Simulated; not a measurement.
# Bi2IO4Lu, PBE: a self-consistent calculation at fixed positions

Program: an electronic-structure code (development build), plane waves with its own PAW datasets. The cell is strained, with displaced atoms. It was generated, and needn't be a real material.

## Input

Lengths are in Å, energies in eV and positions fractional. Keys for the starting density, mixing and convergence are left out.

```yaml
crystal:
  lattice:
    - [3.986428, -0.050963, 0.047128]
    - [-0.050963, 4.032612, -0.073776]
    - [0.116185, -0.181881, 9.923919]
  atoms:
    - { symbol: Bi, position: [0.633933, 0.461239, 0.715739] }
    - { symbol: Bi, position: [0.451431, 0.463826, 0.257649] }
    - { symbol: I, position: [0.018295, 0.992087, 0.497139] }
    - { symbol: O, position: [0.42121, 0.981182, 0.847462] }
    - { symbol: O, position: [0.986284, 0.434864, 0.839006] }
    - { symbol: O, position: [0.505814, 0.019868, 0.13619] }
    - { symbol: O, position: [0.992428, 0.468033, 0.150932] }
    - { symbol: Lu, position: [0.984226, 0.012196, 0.988652] }
kpoints:
  mp_grid: { grid: [5, 5, 2], shift: [0.0, 0.0, 0.5] }
magnetization:
  spin_polarized: false
scf:
  occupations: { method: fermi_dirac }
  lower_state_search: "off"
hamiltonian:
  pseudopotentials: { kind: paw }
  xc: pbe
basis:
  ecutwfc: 420
```

## Result

- Free energy: -49311.1124 eV per cell, -6163.8891 eV per atom (its zero depends on the PAW datasets)
- Energy extrapolated to zero smearing: -49311.1124 eV per cell
- Valence electrons: 96
- k-points at the start of the run: 25
- Spin: not polarised

Electrons near each atom are the smooth valence density's integral over a sphere (radii in Å: Bi 1.40, I 1.40, O 0.95, Lu 1.40). The spheres may overlap, only waves up to 11 Å⁻¹ are summed, and the values aren't ionic charges.

| Atom | Electrons |
|---|---|
| Bi 1 | 12.89 |
| Bi 2 | 12.72 |
| I 3 | 15.12 |
| O 4 | 5.57 |
| O 5 | 5.75 |
| O 6 | 5.63 |
| O 7 | 5.64 |
| Lu 8 | 22.74 |

Long-wave Fourier components of the smooth valence density, as its integral over the cell times exp(-iG·r), in electrons:

| h k l | d, Å | Re | Im |
|---|---|---|---|
| 0 0 1 | 9.917 | 17.9 | 1.70 |
| 0 0 2 | 4.958 | 6.30 | -0.67 |
| 0 1 0 | 4.030 | 13.2 | -8.69 |
| 1 0 0 | 3.985 | 16.3 | 3.31 |
| 0 1 -1 | 3.781 | 10.3 | -5.03 |
| 1 0 1 | 3.727 | 0.87 | 5.24 |
| 0 1 1 | 3.687 | 10.6 | -1.39 |
| 1 0 -1 | 3.668 | 16.5 | -3.25 |
| 0 0 3 | 3.306 | -4.87 | 2.72 |
| 0 1 -2 | 3.184 | 45.4 | -1.89 |
| 1 0 2 | 3.141 | 43.7 | 2.85 |
| 0 1 2 | 3.073 | 42.6 | 9.22 |
| 1 0 -2 | 3.072 | 33.8 | -6.79 |
| 1 -1 0 | 2.869 | 20.0 | -4.58 |

This state isn't known to be the ground state.
